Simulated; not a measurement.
# F6SrPb, a composed functional: a self-consistent calculation at fixed positions

Program: an electronic-structure code (development build), plane waves with its own PAW datasets. The cell is a known structure type with other elements put in, at an estimated volume. It was generated, and needn't be a real material.

## Input

Lengths are in Å, energies in eV and positions fractional. Keys for the starting density, mixing and convergence are left out.

```yaml
crystal:
  lattice:
    - [4.938466, 0.0, 0.0]
    - [-0.587301, 4.903421, 0.0]
    - [-0.587301, -0.661844, 4.858548]
  atoms:
    - { symbol: F, position: [0.272, 0.272, 0.861] }
    - { symbol: F, position: [0.861, 0.272, 0.272] }
    - { symbol: F, position: [0.272, 0.861, 0.272] }
    - { symbol: F, position: [0.728, 0.728, 0.139] }
    - { symbol: F, position: [0.728, 0.139, 0.728] }
    - { symbol: F, position: [0.139, 0.728, 0.728] }
    - { symbol: Sr, position: [0.5, 0.5, 0.5] }
    - { symbol: Pb, position: [0.0, 0.0, 0.0] }
kpoints:
  mp_grid: { grid: [4, 4, 4], shift: [0.0, 0.0, 0.0] }
magnetization:
  spin_polarized: false
scf:
  occupations: { method: fermi_dirac }
  lower_state_search: "off"
hamiltonian:
  pseudopotentials: { kind: paw }
  xc: { exchange: { rpw86: 0.12, slater: 0.88 }, correlation: lyp }
basis:
  ecutwfc: 420
```

## Result

- Free energy: -19708.8703 eV per cell, -2463.6088 eV per atom (its zero depends on the PAW datasets)
- Energy extrapolated to zero smearing: -19708.8703 eV per cell
- Valence electrons: 66
- k-points at the start of the run: 13
- Spin: not polarised

Electrons near each atom are the smooth valence density's integral over a sphere (radii in Å: F 0.96, Sr 1.40, Pb 1.40). The spheres may overlap, only waves up to 11 Å⁻¹ are summed, and the values aren't ionic charges.

| Atom | Electrons |
|---|---|
| F 1 | 6.67 |
| F 2 | 6.67 |
| F 3 | 6.67 |
| F 4 | 6.67 |
| F 5 | 6.67 |
| F 6 | 6.67 |
| Sr 7 | 7.94 |
| Pb 8 | 12.56 |

Long-wave Fourier components of the smooth valence density, as the integral over the cell of the density times exp(-iG·r), in electrons:

| h k l | d, Å | Re | Im |
|---|---|---|---|
| 0 0 1 | 4.859 | 8.19 | 0.00 |
| 0 1 0 | 4.859 | 8.19 | 0.00 |
| 1 0 0 | 4.859 | 8.19 | 0.00 |
| 0 1 -1 | 3.694 | 5.95 | 0.00 |
| 1 0 -1 | 3.694 | 5.95 | 0.00 |
| 1 -1 0 | 3.694 | 5.95 | 0.00 |
| 0 1 1 | 3.225 | 17.2 | 0.00 |
| 1 0 1 | 3.225 | 17.2 | 0.00 |
| 1 1 0 | 3.225 | 17.2 | 0.00 |
| 1 1 -1 | 2.941 | 12.2 | 0.00 |
| 1 -1 1 | 2.941 | 12.2 | 0.00 |
| 1 -1 -1 | 2.941 | 12.2 | 0.00 |
| 1 1 1 | 2.489 | -21.6 | 0.00 |
| 0 0 2 | 2.429 | -10.6 | 0.00 |

This state isn't known to be the ground state.
